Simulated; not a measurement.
# C6N2Br2, r2SCANh: a self-consistent calculation at fixed positions

Program: an electronic-structure code (development build), plane waves with its own PAW datasets. The cell is strained, with displaced atoms. It was generated, and needn't be a real material.

## Input

Lengths are in Å, energies in eV and positions fractional. Keys for the starting density, mixing and convergence are left out.

```yaml
crystal:
  lattice:
    - [5.165357, 0.081008, -0.037798]
    - [0.098154, 6.043406, 0.095727]
    - [-0.674252, 0.085856, 6.220591]
  atoms:
    - { symbol: C, position: [0.039833, 0.251605, 0.740812] }
    - { symbol: C, position: [0.972006, 0.767523, 0.273243] }
    - { symbol: C, position: [0.889214, 0.252146, 0.882276] }
    - { symbol: C, position: [0.110056, 0.752913, 0.121896] }
    - { symbol: C, position: [0.716167, 0.241598, 0.041383] }
    - { symbol: C, position: [0.280613, 0.750217, 0.963727] }
    - { symbol: "N", position: [0.569427, 0.250708, 0.173228] }
    - { symbol: "N", position: [0.418444, 0.753818, 0.823942] }
    - { symbol: Br, position: [0.260721, 0.250177, 0.526194] }
    - { symbol: Br, position: [0.755935, 0.758096, 0.47162] }
kpoints:
  mp_grid: { grid: [3, 2, 2], shift: [0, 0, 0] }
magnetization:
  spin_polarized: false
scf:
  occupations: { method: fermi_dirac, width: 0.0559 }
hamiltonian:
  pseudopotentials: { kind: paw }
  xc: r2scanh
basis:
  ecutwfc: 500
```

## Result

The hybrid ran on the mesh above. Its free energy and density were then corrected to a 4×3×3 mesh, by adding the change that an r2SCAN run showed between the two meshes.

- Free energy: -7855.6387 eV per cell, -785.5639 eV per atom (its zero depends on the PAW datasets)
- Valence electrons: 48
- k-points at the start of the run: 8
- Spin: not polarised

Electrons near each atom are the smooth valence density's integral over a sphere (radii in Å: C 1.06, N 1.02, Br 1.40). The spheres may overlap, only waves up to 11 Å⁻¹ are summed, and the values aren't ionic charges.

| Atom | Electrons |
|---|---|
| C 1 | 4.24 |
| C 2 | 4.33 |
| C 3 | 4.55 |
| C 4 | 4.56 |
| C 5 | 4.81 |
| C 6 | 4.82 |
| N 7 | 5.19 |
| N 8 | 5.18 |
| Br 9 | 6.14 |
| Br 10 | 6.29 |

Long-wave Fourier components of the smooth valence density, as the integral over the cell of the density times exp(-iG·r), in electrons:

| h k l | d, Å | Re | Im |
|---|---|---|---|
| 0 0 1 | 6.213 | 4.17 | -0.17 |
| 0 1 0 | 6.039 | 0.90 | -0.01 |
| 1 0 0 | 5.129 | 2.12 | -0.55 |
| 0 1 1 | 4.401 | 2.76 | -0.72 |
| 0 1 -1 | 4.264 | -2.79 | 0.06 |
| 1 0 -1 | 4.201 | -6.29 | -0.08 |
| 1 1 0 | 3.979 | 3.61 | 0.94 |
| 1 -1 0 | 3.843 | -3.29 | -0.36 |
| 1 0 1 | 3.748 | 2.89 | -0.15 |
| 1 1 -1 | 3.461 | 1.45 | -0.19 |
| 1 -1 -1 | 3.437 | -1.83 | 0.73 |
| 1 1 1 | 3.250 | 27.6 | -0.92 |
| 1 -1 1 | 3.123 | -26.4 | -0.11 |
| 0 0 2 | 3.107 | 1.12 | 0.27 |

This state isn't known to be the ground state.
